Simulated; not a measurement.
# U2Mn4, a composed functional: a self-consistent calculation at fixed positions

Program: an electronic-structure code (development build), plane waves with its own PAW datasets. The cell matches entry 1522356 of the Crystallography Open Database, at 1.000 times its volume per atom.

## Input

Lengths are in Å, energies in eV and positions fractional. Keys for the starting density, mixing and convergence are left out.

```yaml
crystal:
  lattice:
    - [-2.40815, 2.6239, 3.591]
    - [2.40815, -2.6239, 3.591]
    - [2.40815, 2.6239, -3.591]
  atoms:
    - { symbol: U, position: [0.3845, 0.1345, 0.25] }
    - { symbol: U, position: [0.6155, 0.8655, 0.75] }
    - { symbol: Mn, position: [0.0, 0.0, 0.5] }
    - { symbol: Mn, position: [0.0, 0.5, 0.0] }
    - { symbol: Mn, position: [0.5, 0.5, 0.0] }
    - { symbol: Mn, position: [0.0, 0.5, 0.5] }
kpoints:
  mp_grid: { grid: [4, 5, 5], shift: [0.0, 0.5, 0.5] }
magnetization:
  spin_polarized: false
scf:
  occupations: { method: fermi_dirac }
  lower_state_search: "off"
hamiltonian:
  pseudopotentials: { kind: paw }
  xc: { exchange: { pbe: 0.58, rpw86: 0.42 }, correlation: pbesol }
basis:
  ecutwfc: 420
```

## Result

- Free energy: -43955.0261 eV per cell, -7325.8377 eV per atom (its zero depends on the PAW datasets)
- Energy extrapolated to zero smearing: -43954.8045 eV per cell
- Valence electrons: 88
- k-points at the start of the run: 51
- Spin: not polarised

Electrons near each atom are the smooth valence density's integral over a sphere (radii in Å: U 1.40, Mn 1.40). The spheres may overlap, only waves up to 11 Å⁻¹ are summed, and the values aren't ionic charges.

| Atom | Electrons |
|---|---|
| U 1 | 11.22 |
| U 2 | 11.22 |
| Mn 3 | 14.98 |
| Mn 4 | 14.98 |
| Mn 5 | 14.98 |
| Mn 6 | 14.98 |

Long-wave Fourier components of the smooth valence density, as the integral over the cell of the density times exp(-iG·r), in electrons:

| h k l | d, Å | Re | Im |
|---|---|---|---|
| 0 1 -1 | 4.237 | -11.9 | 0.00 |
| 1 0 0 | 4.237 | 11.9 | 0.00 |
| 0 1 0 | 4.000 | -13.5 | 0.00 |
| 1 0 -1 | 4.000 | -13.5 | 0.00 |
| 1 1 -1 | 3.591 | -1.76 | 0.00 |
| 1 -1 1 | 2.624 | -8.38 | 0.00 |
| 0 2 -1 | 2.524 | 7.56 | 0.00 |
| 1 1 0 | 2.524 | -7.55 | 0.00 |
| 1 1 -2 | 2.524 | 7.55 | 0.00 |
| 2 0 -1 | 2.524 | -7.56 | 0.00 |
| 1 -1 -1 | 2.408 | 6.68 | 0.00 |
| 0 1 -2 | 2.194 | -19.9 | 0.00 |
| 1 0 1 | 2.194 | -19.9 | 0.00 |
| 1 -2 1 | 2.194 | -19.9 | 0.00 |

This state isn't known to be the ground state. Spin polarisation was switched off, and a magnetic state may lie much lower.
